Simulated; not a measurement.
# CrGe11O24, r2SCAN +U: a self-consistent calculation at fixed positions

Program: an electronic-structure code (development build), plane waves with its own PAW datasets. The cell is a crystal's, with a point defect. It was generated, and needn't be a real material.

## Input

Lengths are in Å, energies in eV and positions fractional. Keys for the starting density, mixing and convergence are left out.

```yaml
crystal:
  lattice:
    - [4.43515469, 4.43515469, 0.0]
    - [-4.43515469, 4.43515469, 0.0]
    - [0.0, 0.0, 8.78160628]
  atoms:
    - { symbol: Cr, position: [0.0, 0.0, 0.0], spin: 3.0 }
    - { symbol: Ge, position: [0.0, 0.0, 0.333333333] }
    - { symbol: Ge, position: [0.0, 0.0, 0.666666667] }
    - { symbol: Ge, position: [0.5, 0.5, 0.0] }
    - { symbol: Ge, position: [0.5, 0.5, 0.333333333] }
    - { symbol: Ge, position: [0.5, 0.5, 0.666666667] }
    - { symbol: Ge, position: [0.5, 0.0, 0.166666667] }
    - { symbol: Ge, position: [0.5, 0.0, 0.5] }
    - { symbol: Ge, position: [0.5, 0.0, 0.833333333] }
    - { symbol: Ge, position: [0.0, 0.5, 0.166666667] }
    - { symbol: Ge, position: [0.0, 0.5, 0.5] }
    - { symbol: Ge, position: [0.0, 0.5, 0.833333333] }
    - { symbol: O, position: [0.308813007, 0.0, 0.0] }
    - { symbol: O, position: [0.304, 0.0, 0.333333333] }
    - { symbol: O, position: [0.304, 0.0, 0.666666667] }
    - { symbol: O, position: [0.804, 0.5, 0.0] }
    - { symbol: O, position: [0.804, 0.5, 0.333333333] }
    - { symbol: O, position: [0.804, 0.5, 0.666666667] }
    - { symbol: O, position: [0.691186993, 0.0, 0.0] }
    - { symbol: O, position: [0.696, 0.0, 0.333333333] }
    - { symbol: O, position: [0.696, 0.0, 0.666666667] }
    - { symbol: O, position: [0.196, 0.5, 0.0] }
    - { symbol: O, position: [0.196, 0.5, 0.333333333] }
    - { symbol: O, position: [0.196, 0.5, 0.666666667] }
    - { symbol: O, position: [0.5, 0.696, 0.166666667] }
    - { symbol: O, position: [0.5, 0.696, 0.5] }
    - { symbol: O, position: [0.5, 0.696, 0.833333333] }
    - { symbol: O, position: [0.0, 0.199095595, 0.169298976] }
    - { symbol: O, position: [0.0, 0.196, 0.5] }
    - { symbol: O, position: [0.0, 0.199095595, 0.830701024] }
    - { symbol: O, position: [0.5, 0.304, 0.166666667] }
    - { symbol: O, position: [0.5, 0.304, 0.5] }
    - { symbol: O, position: [0.5, 0.304, 0.833333333] }
    - { symbol: O, position: [0.0, 0.800904405, 0.169298976] }
    - { symbol: O, position: [0.0, 0.804, 0.5] }
    - { symbol: O, position: [0.0, 0.800904405, 0.830701024] }
kpoints:
  mp_grid: { grid: [3, 3, 2], shift: [0.5, 0.5, 0.5] }
magnetization:
  spin_polarized: true
scf:
  occupations: { method: fermi_dirac }
hamiltonian:
  pseudopotentials: { kind: paw }
  xc: r2scan
  hubbard:
    projectors: all-electron-ortho-atomic
    sites: [{ species: Cr, l: d, u_eff: 6.8 }]
basis:
  ecutwfc: 500
total_charge: -1
```

## Result

- Free energy: -64350.1822 eV per cell, -1787.5051 eV per atom (its zero depends on the PAW datasets)
- Energy extrapolated to zero smearing: -64350.1822 eV per cell
- Valence electrons: 313
- k-points at the start of the run: 4
- Spin: collinear

Electrons near each atom are the smooth valence density's integral over a sphere (radii in Å: Cr 1.40, Ge 1.40, O 0.95). The spheres may overlap, only waves up to 11 Å⁻¹ are summed, and the values aren't ionic charges. The spin moments are the program's own, from other spheres that don't overlap.

| Atom | Electrons | Spin moment, μB |
|---|---|---|
| Cr 1 | 14.28 | 2.46 |
| Ge 2 | 14.25 | 0.00 |
| Ge 3 | 14.25 | 0.00 |
| Ge 4 | 14.21 | 0.00 |
| Ge 5 | 14.23 | 0.00 |
| Ge 6 | 14.23 | 0.00 |
| Ge 7 | 14.30 | 0.00 |
| Ge 8 | 14.21 | 0.00 |
| Ge 9 | 14.30 | 0.00 |
| Ge 10 | 14.29 | 0.00 |
| Ge 11 | 14.20 | 0.00 |
| Ge 12 | 14.29 | 0.00 |
| O 13 | 5.86 | -0.01 |
| O 14 | 5.84 | 0.00 |
| O 15 | 5.84 | 0.00 |
| O 16 | 5.84 | 0.00 |
| O 17 | 5.84 | 0.00 |
| O 18 | 5.84 | 0.00 |
| O 19 | 5.86 | -0.01 |
| O 20 | 5.84 | 0.00 |
| O 21 | 5.84 | 0.00 |
| O 22 | 5.84 | 0.00 |
| O 23 | 5.84 | 0.00 |
| O 24 | 5.84 | 0.00 |
| O 25 | 5.84 | 0.00 |
| O 26 | 5.85 | 0.00 |
| O 27 | 5.84 | 0.00 |
| O 28 | 5.85 | -0.01 |
| O 29 | 5.84 | 0.00 |
| O 30 | 5.85 | -0.01 |
| O 31 | 5.84 | 0.00 |
| O 32 | 5.85 | 0.00 |
| O 33 | 5.84 | 0.00 |
| O 34 | 5.85 | -0.01 |
| O 35 | 5.84 | 0.00 |
| O 36 | 5.85 | -0.01 |

Eigenvalues of the Hubbard occupation matrices (spin up; spin down):

- Cr 1 3d: 0.28 0.29 0.98 0.98 0.98; 0.04 0.07 0.07 0.22 0.22

Long-wave Fourier components of the smooth valence density, as its integral over the cell times exp(-iG·r), in electrons:

| h k l | d, Å | Re | Im |
|---|---|---|---|
| 0 0 1 | 8.782 | -0.21 | 0.00 |
| 0 1 0 | 6.272 | -0.32 | 0.00 |
| 1 0 0 | 6.272 | -0.20 | 0.00 |
| 0 1 1 | 5.104 | -0.22 | 0.00 |
| 0 1 -1 | 5.104 | -0.22 | 0.00 |
| 1 0 1 | 5.104 | -0.63 | 0.00 |
| 1 0 -1 | 5.104 | -0.63 | 0.00 |
| 1 1 0 | 4.435 | -0.76 | 0.00 |
| 1 -1 0 | 4.435 | -0.76 | 0.00 |
| 0 0 2 | 4.391 | -0.68 | 0.00 |
| 1 1 1 | 3.959 | -0.69 | 0.00 |
| 1 1 -1 | 3.959 | -0.69 | 0.00 |
| 1 -1 1 | 3.959 | -0.69 | 0.00 |
| 1 -1 -1 | 3.959 | -0.69 | 0.00 |

This state isn't known to be the ground state.
